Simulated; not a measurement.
# Li2CaF8Hf, PBE: a self-consistent calculation at fixed positions

Program: an electronic-structure code (development build), plane waves with its own PAW datasets. The cell is strained, with displaced atoms. It was generated, and needn't be a real material.

## Input

Lengths are in Å, energies in eV and positions fractional. Keys for the starting density, mixing and convergence are left out.

```yaml
crystal:
  lattice:
    - [-0.001077, 5.128308, -0.002216]
    - [5.118667, -0.001077, 0.006623]
    - [2.55197, 2.565899, -5.275643]
  atoms:
    - { symbol: Li, position: [0.495967, 0.52095, 0.989981] }
    - { symbol: Ca, position: [0.020602, 0.977419, 0.994975] }
    - { symbol: F, position: [0.561001, 0.684338, 0.166869] }
    - { symbol: F, position: [0.320121, 0.731142, 0.811998] }
    - { symbol: F, position: [0.237909, 0.097456, 0.209169] }
    - { symbol: F, position: [0.847344, 0.424541, 0.860197] }
    - { symbol: F, position: [0.992255, 0.640633, 0.367504] }
    - { symbol: F, position: [0.407024, 0.399613, 0.612014] }
    - { symbol: F, position: [0.662055, 0.04998, 0.36957] }
    - { symbol: F, position: [0.997694, 0.971115, 0.627342] }
    - { symbol: Hf, position: [0.236819, 0.714287, 0.54379] }
    - { symbol: Li, position: [0.742074, 0.228298, 0.48157] }
kpoints:
  mp_grid: { grid: [4, 4, 4], shift: [0.0, 0.0, 0.0] }
magnetization:
  spin_polarized: false
scf:
  occupations: { method: fermi_dirac, width: 0.1495 }
  lower_state_search: "off"
hamiltonian:
  pseudopotentials: { kind: paw }
  xc: pbe
basis:
  ecutwfc: 420
```

## Result

- Free energy: -24432.2395 eV per cell, -2036.0200 eV per atom (its zero depends on the PAW datasets)
- Energy extrapolated to zero smearing: -24432.2395 eV per cell
- Valence electrons: 98
- k-points at the start of the run: 36
- Spin: not polarised

Electrons near each atom are the smooth valence density's integral over a sphere (radii in Å: Li 1.40, Ca 1.40, F 0.96, Hf 1.40). The spheres may overlap, only waves up to 11 Å⁻¹ are summed, and the values aren't ionic charges.

| Atom | Electrons |
|---|---|
| Li 1 | 4.33 |
| Ca 2 | 8.51 |
| F 3 | 6.73 |
| F 4 | 6.83 |
| F 5 | 6.74 |
| F 6 | 6.75 |
| F 7 | 6.76 |
| F 8 | 6.87 |
| F 9 | 6.78 |
| F 10 | 6.83 |
| Hf 11 | 24.78 |
| Li 12 | 4.87 |

Long-wave Fourier components of the smooth valence density, as its integral over the cell times exp(-iG·r), in electrons:

| h k l | d, Å | Re | Im |
|---|---|---|---|
| 0 0 1 | 5.278 | -20.2 | 4.24 |
| 1 0 1 | 4.614 | 9.13 | 20.9 |
| 1 0 0 | 4.611 | 6.25 | -21.9 |
| 0 1 0 | 4.610 | 0.09 | 25.7 |
| 0 1 1 | 4.601 | -0.73 | -23.1 |
| 1 -1 0 | 3.624 | -11.3 | -0.82 |
| 1 1 1 | 3.622 | -14.4 | -4.94 |
| 1 -1 1 | 2.991 | 18.7 | -8.12 |
| 1 1 0 | 2.988 | 29.9 | 3.68 |
| 1 1 2 | 2.985 | 21.4 | -1.81 |
| 1 -1 -1 | 2.984 | 22.6 | 4.03 |
| 0 1 -1 | 2.903 | 5.48 | -2.86 |
| 1 0 2 | 2.902 | -12.1 | -1.17 |
| 1 0 -1 | 2.900 | -8.96 | 9.37 |

This state isn't known to be the ground state.
